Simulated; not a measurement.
# Rh3La, a composed functional: a self-consistent calculation at fixed positions

Program: an electronic-structure code (development build), plane waves with its own PAW datasets. The cell is a known structure type with other elements put in, at an estimated volume. It was generated, and needn't be a real material.

## Input

Lengths are in Å, energies in eV and positions fractional. Keys for the starting density, mixing and convergence are left out.

```yaml
crystal:
  lattice:
    - [3.995156, 0.0, 0.0]
    - [0.0, 3.995156, 0.0]
    - [0.0, 0.0, 3.995156]
  atoms:
    - { symbol: Rh, position: [0.0, 0.5, 0.5] }
    - { symbol: Rh, position: [0.5, 0.0, 0.5] }
    - { symbol: Rh, position: [0.5, 0.5, 0.0] }
    - { symbol: La, position: [0.0, 0.0, 0.0] }
kpoints:
  mp_grid: { grid: [3, 3, 3], shift: [0, 0, 0] }
magnetization:
  spin_polarized: false
scf:
  occupations: { method: fermi_dirac }
hamiltonian:
  pseudopotentials: { kind: paw }
  xc: { exchange: pbe, correlation: pbe, exx: { coeff: 0.187 } }
basis:
  ecutwfc: 420
```

## Result

The hybrid ran on the mesh above. Its free energy and density were then corrected to a 5×5×5 mesh, by adding the change that a PBE run showed between the two meshes.

- Free energy: -25465.4044 eV per cell, -6366.3511 eV per atom (its zero depends on the PAW datasets)
- Valence electrons: 62
- k-points at the start of the run: 4
- Spin: not polarised

Electrons near each atom are the smooth valence density's integral over a sphere (radii in Å: Rh 1.40, La 1.40). The spheres may overlap, only waves up to 11 Å⁻¹ are summed, and the values aren't ionic charges.

| Atom | Electrons |
|---|---|
| Rh 1 | 16.45 |
| Rh 2 | 16.45 |
| Rh 3 | 16.45 |
| La 4 | 8.69 |

Long-wave Fourier components of the smooth valence density, as the integral over the cell of the density times exp(-iG·r), in electrons:

| h k l | d, Å | Re | Im |
|---|---|---|---|
| 0 0 1 | 3.995 | -6.93 | 0.00 |
| 0 1 0 | 3.995 | -6.93 | 0.00 |
| 1 0 0 | 3.995 | -6.93 | 0.00 |
| 0 1 1 | 2.825 | -6.57 | 0.00 |
| 0 1 -1 | 2.825 | -6.57 | 0.00 |
| 1 0 1 | 2.825 | -6.57 | 0.00 |
| 1 0 -1 | 2.825 | -6.57 | 0.00 |
| 1 1 0 | 2.825 | -6.57 | 0.00 |
| 1 -1 0 | 2.825 | -6.57 | 0.00 |
| 1 1 1 | 2.307 | 26.7 | 0.00 |
| 1 1 -1 | 2.307 | 26.7 | 0.00 |
| 1 -1 1 | 2.307 | 26.7 | 0.00 |
| 1 -1 -1 | 2.307 | 26.7 | 0.00 |
| 0 0 2 | 1.998 | 21.3 | 0.00 |

This state isn't known to be the ground state.
